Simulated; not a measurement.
# ReBr6K2, a composed functional: a self-consistent calculation at fixed positions

Program: an electronic-structure code (development build), plane waves with its own PAW datasets. The cell matches entry 4124686 of the Crystallography Open Database, at 1.049 times its volume per atom.

## Input

Lengths are in Å, energies in eV and positions fractional. Keys for the starting density, mixing and convergence are left out.

```yaml
crystal:
  lattice:
    - [0.0, 5.30706759, 5.30706759]
    - [5.30706759, 0.0, 5.30706759]
    - [5.30706759, 5.30706759, 0.0]
  atoms:
    - { symbol: Re, position: [0.0, 0.0, 0.0] }
    - { symbol: Br, position: [0.761, 0.239, 0.239] }
    - { symbol: Br, position: [0.239, 0.761, 0.239] }
    - { symbol: Br, position: [0.239, 0.761, 0.761] }
    - { symbol: Br, position: [0.761, 0.239, 0.761] }
    - { symbol: Br, position: [0.239, 0.239, 0.761] }
    - { symbol: Br, position: [0.761, 0.761, 0.239] }
    - { symbol: K, position: [0.25, 0.25, 0.25] }
    - { symbol: K, position: [0.75, 0.75, 0.75] }
kpoints:
  mp_grid: { grid: [3, 3, 3], shift: [0.0, 0.0, 0.0] }
magnetization:
  spin_polarized: false
scf:
  occupations: { method: fermi_dirac }
  lower_state_search: "off"
hamiltonian:
  pseudopotentials: { kind: paw }
  xc:
    exchange: { pbe: { weight: 1.0, kappa: 0.726, mu: 0.2189 } }
    correlation: pbesol
basis:
  ecutwfc: 420
```

## Result

- Free energy: -30697.0600 eV per cell, -3410.7844 eV per atom (its zero depends on the PAW datasets)
- Energy extrapolated to zero smearing: -30696.9077 eV per cell
- Valence electrons: 75
- k-points at the start of the run: 4
- Spin: not polarised

Electrons near each atom are the smooth valence density's integral over a sphere (radii in Å: Re 1.40, Br 1.40, K 1.40). The spheres may overlap, only waves up to 11 Å⁻¹ are summed, and the values aren't ionic charges.

| Atom | Electrons |
|---|---|
| Re 1 | 13.44 |
| Br 2 | 6.09 |
| Br 3 | 6.09 |
| Br 4 | 6.09 |
| Br 5 | 6.09 |
| Br 6 | 6.09 |
| Br 7 | 6.09 |
| K 8 | 7.77 |
| K 9 | 7.77 |

Long-wave Fourier components of the smooth valence density, as its integral over the cell times exp(-iG·r), in electrons:

| h k l | d, Å | Re | Im |
|---|---|---|---|
| 0 1 0 | 6.128 | 15.0 | 0.00 |
| 1 0 0 | 6.128 | 15.0 | 0.00 |
| 1 1 1 | 6.128 | 15.0 | 0.00 |
| 0 0 1 | 6.128 | 15.0 | 0.00 |
| 0 1 1 | 5.307 | 8.56 | 0.00 |
| 1 0 1 | 5.307 | 8.56 | 0.00 |
| 1 1 0 | 5.307 | 8.56 | 0.00 |
| 0 1 -1 | 3.753 | 13.8 | 0.00 |
| 1 0 -1 | 3.753 | 13.8 | 0.00 |
| 1 1 2 | 3.753 | 13.8 | 0.00 |
| 1 2 1 | 3.753 | 13.8 | 0.00 |
| 1 -1 0 | 3.753 | 13.8 | 0.00 |
| 2 1 1 | 3.753 | 13.8 | 0.00 |
| 0 1 2 | 3.200 | 8.23 | 0.00 |

This state isn't known to be the ground state.
